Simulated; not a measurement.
# NaNbO3, a composed functional: a self-consistent calculation at fixed positions

Program: an electronic-structure code (development build), plane waves with its own PAW datasets. The cell is strained, with displaced atoms. It was generated, and needn't be a real material.

## Input

Lengths are in Å, energies in eV and positions fractional. Keys for the starting density, mixing and convergence are left out.

```yaml
crystal:
  lattice:
    - [3.711309, 0.017556, 0.060676]
    - [0.017556, 3.804037, 0.044044]
    - [0.060676, 0.044044, 3.800461]
  atoms:
    - { symbol: Na, position: [0.009237, 0.001271, 0.992742], spin: 0.0 }
    - { symbol: Nb, position: [0.496943, 0.499401, 0.503579], spin: 1.0 }
    - { symbol: O, position: [0.506084, 0.497818, 0.997106], spin: 0.0 }
    - { symbol: O, position: [0.002425, 0.488387, 0.493778], spin: 0.0 }
    - { symbol: O, position: [0.493932, 0.999773, 0.497841], spin: 0.0 }
kpoints:
  mp_grid: { grid: [3, 3, 3], shift: [0, 0, 0] }
magnetization:
  spin_polarized: true
scf:
  occupations: { method: fermi_dirac }
hamiltonian:
  pseudopotentials: { kind: paw }
  xc: { preset: r2scan0, exx: 0.395 }
basis:
  ecutwfc: 500
```

## Result

The hybrid ran on the mesh above. Its free energy and density were then corrected to a 5×5×5 mesh, by adding the change that an r2SCAN run showed between the two meshes.

- Free energy: -7759.3858 eV per cell, -1551.8772 eV per atom (its zero depends on the PAW datasets)
- Valence electrons: 40
- k-points at the start of the run: 14
- Spin: collinear, with every site's spin moment under 0.01 μB

Electrons near each atom are the smooth valence density's integral over a sphere (radii in Å: Na 1.40, Nb 1.40, O 0.95). The spheres may overlap, only waves up to 11 Å⁻¹ are summed, and the values aren't ionic charges.

| Atom | Electrons |
|---|---|
| Na 1 | 8.29 |
| Nb 2 | 12.87 |
| O 3 | 5.96 |
| O 4 | 6.01 |
| O 5 | 5.95 |

Long-wave Fourier components of the smooth valence density, as the integral over the cell of the density times exp(-iG·r), in electrons:

| h k l | d, Å | Re | Im |
|---|---|---|---|
| 0 1 0 | 3.803 | -5.98 | -0.53 |
| 0 0 1 | 3.798 | -5.99 | 0.34 |
| 1 0 0 | 3.710 | -5.87 | -0.66 |
| 0 1 1 | 2.719 | 7.91 | 0.40 |
| 1 0 1 | 2.698 | 7.86 | 0.10 |
| 1 1 0 | 2.667 | 7.80 | -0.80 |
| 0 1 -1 | 2.657 | 7.79 | 0.03 |
| 1 -1 0 | 2.644 | 7.76 | -0.22 |
| 1 0 -1 | 2.612 | 7.65 | 0.16 |
| 1 1 1 | 2.224 | 11.9 | 0.39 |
| 1 -1 1 | 2.177 | 11.7 | -0.11 |
| 1 -1 -1 | 2.163 | 11.6 | -1.30 |
| 1 1 -1 | 2.144 | 11.5 | -0.82 |
| 0 2 0 | 1.902 | 17.2 | 0.45 |

This state isn't known to be the ground state.
